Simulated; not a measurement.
# Ag16S8, a composed functional: a self-consistent calculation at fixed positions

Program: an electronic-structure code (development build), plane waves with its own PAW datasets. The cell is a slab in vacuum. It was generated, and needn't be a real material.

## Input

Lengths are in Å, energies in eV and positions fractional. Keys for the starting density, mixing and convergence are left out.

```yaml
crystal:
  lattice:
    - [6.809919, 0.0, 0.0]
    - [-0.030168, 7.774209, 0.0]
    - [0.0, 0.0, 23.93984758]
  atoms:
    - { symbol: Ag, position: [0.311191, 0.371864, 0.44583749] }
    - { symbol: Ag, position: [0.298937, 0.252467, 0.63778495] }
    - { symbol: Ag, position: [0.796395, 0.979014, 0.45313473] }
    - { symbol: Ag, position: [0.797068, 0.894589, 0.62606242] }
    - { symbol: Ag, position: [0.698748, 0.543273, 0.3623285] }
    - { symbol: Ag, position: [0.691584, 0.446164, 0.53765602] }
    - { symbol: Ag, position: [0.181065, 0.924773, 0.37986387] }
    - { symbol: Ag, position: [0.186665, 0.830777, 0.54609383] }
    - { symbol: Ag, position: [0.006216, 0.285244, 0.37664285] }
    - { symbol: Ag, position: [0.051574, 0.182874, 0.54959236] }
    - { symbol: Ag, position: [0.504453, 0.15469, 0.36853927] }
    - { symbol: Ag, position: [0.537964, 0.087799, 0.54218778] }
    - { symbol: Ag, position: [0.024811, 0.621344, 0.4612994] }
    - { symbol: Ag, position: [0.000283, 0.527479, 0.62732691] }
    - { symbol: Ag, position: [0.498987, 0.75141, 0.46091281] }
    - { symbol: Ag, position: [0.487002, 0.662502, 0.61976001] }
    - { symbol: S, position: [0.233311, 0.046833, 0.47926587] }
    - { symbol: S, position: [0.23775, 0.975369, 0.64494344] }
    - { symbol: S, position: [0.760912, 0.285023, 0.44630262] }
    - { symbol: S, position: [0.748959, 0.186803, 0.60397871] }
    - { symbol: S, position: [0.752586, 0.853855, 0.35505656] }
    - { symbol: S, position: [0.762755, 0.751451, 0.52316276] }
    - { symbol: S, position: [0.287671, 0.593389, 0.38820831] }
    - { symbol: S, position: [0.277839, 0.520495, 0.56174861] }
kpoints:
  mp_grid: { grid: [3, 3, 1], shift: [0.0, 0.0, 0.0] }
magnetization:
  spin_polarized: false
scf:
  occupations: { method: fermi_dirac }
  lower_state_search: "off"
hamiltonian:
  pseudopotentials: { kind: paw }
  xc:
    exchange: { pbe: { weight: 1.0, kappa: 0.868, mu: 0.2118 } }
    correlation: lyp
efield:
  axis: 3
  dipole_correction: true
basis:
  ecutwfc: 420
```

## Result

- Free energy: -128532.0842 eV per cell, -5355.5035 eV per atom (its zero depends on the PAW datasets)
- Energy extrapolated to zero smearing: -128532.0097 eV per cell
- Valence electrons: 352
- k-points at the start of the run: 5
- Spin: not polarised

Electrons near each atom are the smooth valence density's integral over a sphere (radii in Å: Ag 1.40, S 1.32). The spheres may overlap, only waves up to 11 Å⁻¹ are summed, and the values aren't ionic charges.

| Atom | Electrons |
|---|---|
| Ag 1 | 18.20 |
| Ag 2 | 18.13 |
| Ag 3 | 18.20 |
| Ag 4 | 18.01 |
| Ag 5 | 17.93 |
| Ag 6 | 18.09 |
| Ag 7 | 17.92 |
| Ag 8 | 18.18 |
| Ag 9 | 18.00 |
| Ag 10 | 18.16 |
| Ag 11 | 17.87 |
| Ag 12 | 18.22 |
| Ag 13 | 18.05 |
| Ag 14 | 17.90 |
| Ag 15 | 18.13 |
| Ag 16 | 18.06 |
| S 17 | 5.48 |
| S 18 | 5.28 |
| S 19 | 5.39 |
| S 20 | 5.55 |
| S 21 | 5.15 |
| S 22 | 5.49 |
| S 23 | 5.42 |
| S 24 | 5.43 |

Long-wave Fourier components of the smooth valence density, as its integral over the cell times exp(-iG·r), in electrons:

| h k l | d, Å | Re | Im |
|---|---|---|---|
| 0 0 1 | 23.940 | -289 | -0.36 |
| 0 0 2 | 11.970 | 139 | 0.06 |
| 0 0 3 | 7.980 | 10.1 | 0.88 |
| 0 1 0 | 7.774 | 3.71 | -1.62 |
| 0 1 1 | 7.394 | -11.8 | -2.18 |
| 0 1 -1 | 7.394 | 3.47 | 0.25 |
| 1 0 0 | 6.810 | -0.34 | -4.07 |
| 1 0 1 | 6.550 | 7.54 | 5.89 |
| 1 0 -1 | 6.550 | -7.56 | 0.98 |
| 0 1 2 | 6.520 | 14.7 | 7.91 |
| 0 1 -2 | 6.520 | -4.02 | 5.91 |
| 0 0 4 | 5.985 | -81.8 | -1.75 |
| 1 0 2 | 5.919 | -5.40 | -3.46 |
| 1 0 -2 | 5.919 | 5.93 | 0.56 |

This state isn't known to be the ground state.
